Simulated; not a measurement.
# I6CoRb2, PBE: a self-consistent calculation at fixed positions

Program: an electronic-structure code (development build), plane waves with its own PAW datasets. The cell is a known structure type with other elements put in, then strained and with its atoms displaced. It was generated, and needn't be a real material.

## Input

Lengths are in Å, energies in eV and positions fractional. Keys for the starting density, mixing and convergence are left out.

```yaml
crystal:
  lattice:
    - [0.089907, 5.481194, 5.389296]
    - [5.394592, -0.075568, 5.55477]
    - [5.240374, 5.492451, 0.078651]
  atoms:
    - { symbol: I, position: [0.742113, 0.257559, 0.261351] }
    - { symbol: I, position: [0.236068, 0.779065, 0.21105] }
    - { symbol: I, position: [0.242283, 0.754665, 0.771389] }
    - { symbol: I, position: [0.760416, 0.235656, 0.76478] }
    - { symbol: I, position: [0.208803, 0.275959, 0.738877] }
    - { symbol: I, position: [0.742351, 0.756108, 0.236018] }
    - { symbol: Co, position: [0.988886, 0.0203, 0.98516] }
    - { symbol: Rb, position: [0.242145, 0.250403, 0.271391] }
    - { symbol: Rb, position: [0.734331, 0.763553, 0.731749] }
kpoints:
  mp_grid: { grid: [3, 3, 3], shift: [0.0, 0.0, 0.5] }
magnetization:
  spin_polarized: false
scf:
  occupations: { method: fermi_dirac }
  lower_state_search: "off"
hamiltonian:
  pseudopotentials: { kind: paw }
  xc: pbe
basis:
  ecutwfc: 420
```

## Result

- Free energy: -56743.9519 eV per cell, -6304.8835 eV per atom (its zero depends on the PAW datasets)
- Energy extrapolated to zero smearing: -56743.8261 eV per cell
- Valence electrons: 137
- k-points at the start of the run: 14
- Spin: not polarised

Electrons near each atom are the smooth valence density's integral over a sphere (radii in Å: I 1.40, Co 1.39, Rb 1.40). The spheres may overlap, only waves up to 11 Å⁻¹ are summed, and the values aren't ionic charges.

| Atom | Electrons |
|---|---|
| I 1 | 15.06 |
| I 2 | 15.10 |
| I 3 | 15.09 |
| I 4 | 15.13 |
| I 5 | 15.10 |
| I 6 | 15.06 |
| Co 7 | 16.64 |
| Rb 8 | 7.46 |
| Rb 9 | 7.45 |

Long-wave Fourier components of the smooth valence density, as its integral over the cell times exp(-iG·r), in electrons:

| h k l | d, Å | Re | Im |
|---|---|---|---|
| 0 1 0 | 6.397 | 18.1 | -2.01 |
| 1 1 1 | 6.281 | 22.1 | 0.78 |
| 0 0 1 | 6.152 | 19.9 | 1.74 |
| 1 0 0 | 6.138 | 20.6 | 1.59 |
| 1 0 1 | 5.524 | 30.2 | 4.23 |
| 1 1 0 | 5.428 | 30.1 | -3.49 |
| 0 1 1 | 5.268 | 30.2 | 4.38 |
| 0 1 -1 | 3.902 | 1.44 | 5.35 |
| 1 2 1 | 3.869 | 0.45 | 0.74 |
| 2 1 1 | 3.842 | 1.68 | -6.57 |
| 1 -1 0 | 3.834 | -0.48 | 6.51 |
| 1 1 2 | 3.791 | 0.92 | 8.86 |
| 1 0 -1 | 3.697 | 0.55 | -6.33 |
| 1 -1 1 | 3.350 | -1.45 | 1.38 |

This state isn't known to be the ground state.
